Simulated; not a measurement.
# BeIr, r2SCAN with spin-orbit coupling: a self-consistent calculation at fixed positions

Program: an electronic-structure code (development build), plane waves with its own PAW datasets. The cell is a known structure type with other elements put in, at an estimated volume. It was generated, and needn't be a real material.

## Input

Lengths are in Å, energies in eV and positions fractional. Keys for the starting density, mixing and convergence are left out.

```yaml
crystal:
  lattice:
    - [0.0, 2.084959, 2.084959]
    - [2.084959, 0.0, 2.084959]
    - [2.084959, 2.084959, 0.0]
  atoms:
    - { symbol: Be, position: [0.5, 0.5, 0.5] }
    - { symbol: Ir, position: [0.0, 0.0, 0.0] }
kpoints:
  mp_grid: { grid: [7, 7, 7], shift: [0.0, 0.0, 0.0] }
magnetization:
  noncollinear: true
  spin_orbit: true
scf:
  occupations: { method: gaussian, width: 0.0363 }
hamiltonian:
  pseudopotentials: { kind: paw_fr }
  xc: r2scan
basis:
  ecutwfc: 500
```

## Result

- Free energy: -12015.7705 eV per cell, -6007.8852 eV per atom (its zero depends on the PAW datasets)
- Energy extrapolated to zero smearing: -12015.7701 eV per cell
- Valence electrons: 19
- k-points at the start of the run: 20
- Spin: spinor wavefunctions, with every site's spin moment under 0.01 μB

Electrons near each atom are the smooth valence density's integral over a sphere (radii in Å: Be 1.31, Ir 1.40). The spheres may overlap, only waves up to 11 Å⁻¹ are summed, and the values aren't ionic charges.

| Atom | Electrons |
|---|---|
| Be 1 | 4.44 |
| Ir 2 | 16.77 |

Long-wave Fourier components of the smooth valence density, as its integral over the cell times exp(-iG·r), in electrons:

| h k l | d, Å | Re | Im |
|---|---|---|---|
| 0 0 1 | 2.408 | 7.40 | 0.00 |
| 0 1 0 | 2.408 | 7.40 | 0.00 |
| 1 0 0 | 2.408 | 7.40 | 0.00 |
| 1 1 1 | 2.408 | 7.40 | 0.00 |
| 0 1 1 | 2.085 | 6.30 | 0.00 |
| 1 0 1 | 2.085 | 6.30 | 0.00 |
| 1 1 0 | 2.085 | 6.30 | 0.00 |
| 0 1 -1 | 1.474 | 2.66 | 0.00 |
| 1 0 -1 | 1.474 | 2.66 | 0.00 |
| 1 1 2 | 1.474 | 2.66 | 0.00 |
| 1 2 1 | 1.474 | 2.66 | 0.00 |
| 1 -1 0 | 1.474 | 2.66 | 0.00 |
| 2 1 1 | 1.474 | 2.66 | 0.00 |
| 1 1 -1 | 1.257 | 1.58 | 0.00 |

This state isn't known to be the ground state.
